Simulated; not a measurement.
# Rh6As4Ca, BLYP: a self-consistent calculation at fixed positions

Program: an electronic-structure code (development build), plane waves with its own PAW datasets. The cell is a crystal's, with a point defect. It was generated, and needn't be a real material.

## Input

Lengths are in Å, energies in eV and positions fractional. Keys for the starting density, mixing and convergence are left out.

```yaml
crystal:
  lattice:
    - [7.115095, 0.021555, -0.016727]
    - [-3.53888, 6.181729, -0.013051]
    - [-0.008722, -0.012894, 3.700887]
  atoms:
    - { symbol: Rh, position: [0.519236, 0.493692, 0.002524] }
    - { symbol: Rh, position: [0.976272, 0.485764, 0.02543] }
    - { symbol: Rh, position: [0.52694, 0.044254, 0.99868] }
    - { symbol: As, position: [0.027904, 0.012323, 0.956979] }
    - { symbol: As, position: [0.847284, 0.212349, 0.471216] }
    - { symbol: Ca, position: [0.377855, 0.203774, 0.489048] }
    - { symbol: As, position: [0.836497, 0.637784, 0.480882] }
    - { symbol: As, position: [0.306583, 0.630924, 0.028317] }
    - { symbol: Rh, position: [0.169021, 0.784567, 0.527384] }
    - { symbol: Rh, position: [0.635858, 0.821606, 0.473008] }
    - { symbol: Rh, position: [0.197329, 0.423801, 0.490824] }
kpoints:
  mp_grid: { grid: [3, 3, 5], shift: [0.5, 0.0, 0.0] }
magnetization:
  spin_polarized: false
scf:
  occupations: { method: gaussian, width: 0.0205 }
  lower_state_search: "off"
hamiltonian:
  pseudopotentials: { kind: paw }
  xc: blyp
basis:
  ecutwfc: 420
```

## Result

- Free energy: -59787.0813 eV per cell, -5435.1892 eV per atom (its zero depends on the PAW datasets)
- Energy extrapolated to zero smearing: -59787.0803 eV per cell
- Valence electrons: 172
- k-points at the start of the run: 23
- Spin: not polarised

Electrons near each atom are the smooth valence density's integral over a sphere (radii in Å: Rh 1.40, As 1.40, Ca 1.40). The spheres may overlap, only waves up to 11 Å⁻¹ are summed, and the values aren't ionic charges.

| Atom | Electrons |
|---|---|
| Rh 1 | 16.69 |
| Rh 2 | 17.12 |
| Rh 3 | 16.34 |
| As 4 | 13.91 |
| As 5 | 14.68 |
| Ca 6 | 9.22 |
| As 7 | 14.91 |
| As 8 | 15.87 |
| Rh 9 | 16.89 |
| Rh 10 | 16.46 |
| Rh 11 | 17.20 |

Long-wave Fourier components of the smooth valence density, as its integral over the cell times exp(-iG·r), in electrons:

| h k l | d, Å | Re | Im |
|---|---|---|---|
| 0 1 0 | 6.192 | -18.0 | 13.1 |
| 1 0 0 | 6.185 | 4.39 | -7.84 |
| 1 -1 0 | 6.153 | -11.7 | 14.3 |
| 0 0 1 | 3.701 | -6.66 | -5.63 |
| 1 1 0 | 3.580 | -5.00 | 9.04 |
| 1 -2 0 | 3.561 | -7.88 | -7.87 |
| 2 -1 0 | 3.558 | -7.36 | -0.74 |
| 0 1 -1 | 3.186 | -2.80 | -12.2 |
| 1 0 -1 | 3.186 | -17.6 | -9.87 |
| 1 -1 -1 | 3.172 | -8.10 | -5.48 |
| 1 -1 1 | 3.171 | 2.57 | 1.51 |
| 0 1 1 | 3.167 | -3.41 | 0.91 |
| 1 0 1 | 3.165 | -9.91 | -5.40 |
| 0 2 0 | 3.096 | 14.5 | -10.5 |

This state isn't known to be the ground state.
